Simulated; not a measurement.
# Cr3Au3S2, PBE: a self-consistent calculation at fixed positions

Program: an electronic-structure code (development build), plane waves with its own PAW datasets. The cell is a known structure type with other elements put in, at an estimated volume. It was generated, and needn't be a real material.

## Input

Lengths are in Å, energies in eV and positions fractional. Keys for the starting density, mixing and convergence are left out.

```yaml
crystal:
  lattice:
    - [2.60467, 4.51142, 0.0]
    - [-2.60467, 4.51142, 0.0]
    - [-2.60467, 1.503804, 5.845652]
  atoms:
    - { symbol: Cr, position: [0.5, 0.0, 0.5] }
    - { symbol: Cr, position: [0.0813, 0.8374, 0.2439] }
    - { symbol: Cr, position: [0.9187, 0.1626, 0.7561] }
    - { symbol: Au, position: [0.5, 0.5, 0.0] }
    - { symbol: Au, position: [0.0, 0.5, 0.0] }
    - { symbol: Au, position: [0.5, 0.0, 0.0] }
    - { symbol: S, position: [0.2471, 0.5058, 0.7413] }
    - { symbol: S, position: [0.7529, 0.4942, 0.2587] }
kpoints:
  mp_grid: { grid: [4, 5, 3], shift: [0.0, 0.0, 0.0] }
magnetization:
  spin_polarized: false
scf:
  occupations: { method: gaussian, width: 0.0582 }
  lower_state_search: "off"
hamiltonian:
  pseudopotentials: { kind: paw }
  xc: pbe
basis:
  ecutwfc: 420
```

## Result

- Free energy: -51370.0993 eV per cell, -6421.2624 eV per atom (its zero depends on the PAW datasets)
- Energy extrapolated to zero smearing: -51370.0839 eV per cell
- Valence electrons: 111
- k-points at the start of the run: 31
- Spin: not polarised

Electrons near each atom are the smooth valence density's integral over a sphere (radii in Å: Cr 1.40, Au 1.40, S 1.32). The spheres may overlap, only waves up to 11 Å⁻¹ are summed, and the values aren't ionic charges.

| Atom | Electrons |
|---|---|
| Cr 1 | 12.68 |
| Cr 2 | 12.90 |
| Cr 3 | 12.90 |
| Au 4 | 18.67 |
| Au 5 | 18.67 |
| Au 6 | 18.67 |
| S 7 | 6.22 |
| S 8 | 6.22 |

Long-wave Fourier components of the smooth valence density, as its integral over the cell times exp(-iG·r), in electrons:

| h k l | d, Å | Re | Im |
|---|---|---|---|
| 0 0 1 | 5.846 | 37.6 | 0.00 |
| 1 1 0 | 4.369 | -6.22 | 0.00 |
| 1 0 0 | 4.369 | -6.22 | 0.00 |
| 0 1 1 | 4.369 | -6.22 | 0.00 |
| 1 1 1 | 4.012 | 0.76 | 0.00 |
| 1 0 -1 | 4.012 | 0.76 | 0.00 |
| 0 1 0 | 4.012 | 0.76 | 0.00 |
| 1 1 -1 | 3.144 | -5.68 | 0.00 |
| 1 0 1 | 3.144 | -5.68 | 0.00 |
| 0 1 2 | 3.144 | -5.68 | 0.00 |
| 0 0 2 | 2.923 | 20.3 | 0.00 |
| 0 1 -1 | 2.769 | -33.7 | 0.00 |
| 1 0 -2 | 2.769 | -33.7 | 0.00 |
| 1 1 2 | 2.769 | -33.7 | 0.00 |

This state isn't known to be the ground state.
